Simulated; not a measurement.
# O, PBE: a self-consistent calculation at fixed positions

Program: an electronic-structure code (development build), plane waves with its own PAW datasets. The system is an isolated atom, molecule or cluster in a periodic box.

## Input

Lengths are in Å, energies in eV and positions fractional. Keys for the starting density, mixing and convergence are left out.

```yaml
crystal:
  lattice:
    - [5.551014, 0.0, 0.0]
    - [0.0, 5.632491, 0.0]
    - [0.0, 0.0, 7.576629]
  atoms:
    - { symbol: O, position: [0.416253, 0.57128, 0.998096] }
kpoints:
  mp_grid: { grid: [1, 1, 1], shift: [0.0, 0.0, 0.0] }
magnetization:
  spin_polarized: false
scf:
  occupations: { method: fermi_dirac }
  lower_state_search: "off"
hamiltonian:
  pseudopotentials: { kind: paw }
  xc: pbe
basis:
  ecutwfc: 420
```

## Result

- Free energy: -560.3228 eV per cell, -560.3228 eV per atom (its zero depends on the PAW datasets)
- Energy extrapolated to zero smearing: -560.1318 eV per cell
- Valence electrons: 6
- k-points at the start of the run: 1
- Spin: not polarised

Electrons near each atom are the smooth valence density's integral over a sphere (radii in Å: O 0.95). The spheres may overlap, only waves up to 11 Å⁻¹ are summed, and the values aren't ionic charges.

| Atom | Electrons |
|---|---|
| O 1 | 5.00 |

Long-wave Fourier components of the smooth valence density, as its integral over the cell times exp(-iG·r), in electrons:

| h k l | d, Å | Re | Im |
|---|---|---|---|
| 0 0 1 | 7.577 | 5.64 | 0.07 |
| 0 1 0 | 5.633 | -4.85 | 2.33 |
| 1 0 0 | 5.551 | -4.64 | -2.69 |
| 0 1 1 | 4.520 | -4.60 | 2.14 |
| 0 1 -1 | 4.520 | -4.55 | 2.25 |
| 1 0 1 | 4.478 | -4.34 | -2.59 |
| 1 0 -1 | 4.478 | -4.40 | -2.49 |
| 1 1 0 | 3.954 | 4.82 | 0.38 |
| 1 -1 0 | 3.954 | 2.72 | 4.00 |
| 0 0 2 | 3.788 | 4.74 | 0.11 |
| 1 1 1 | 3.505 | 4.55 | 0.41 |
| 1 1 -1 | 3.505 | 4.56 | 0.30 |
| 1 -1 1 | 3.505 | 2.52 | 3.81 |
| 1 -1 -1 | 3.505 | 2.61 | 3.75 |

This state isn't known to be the ground state.
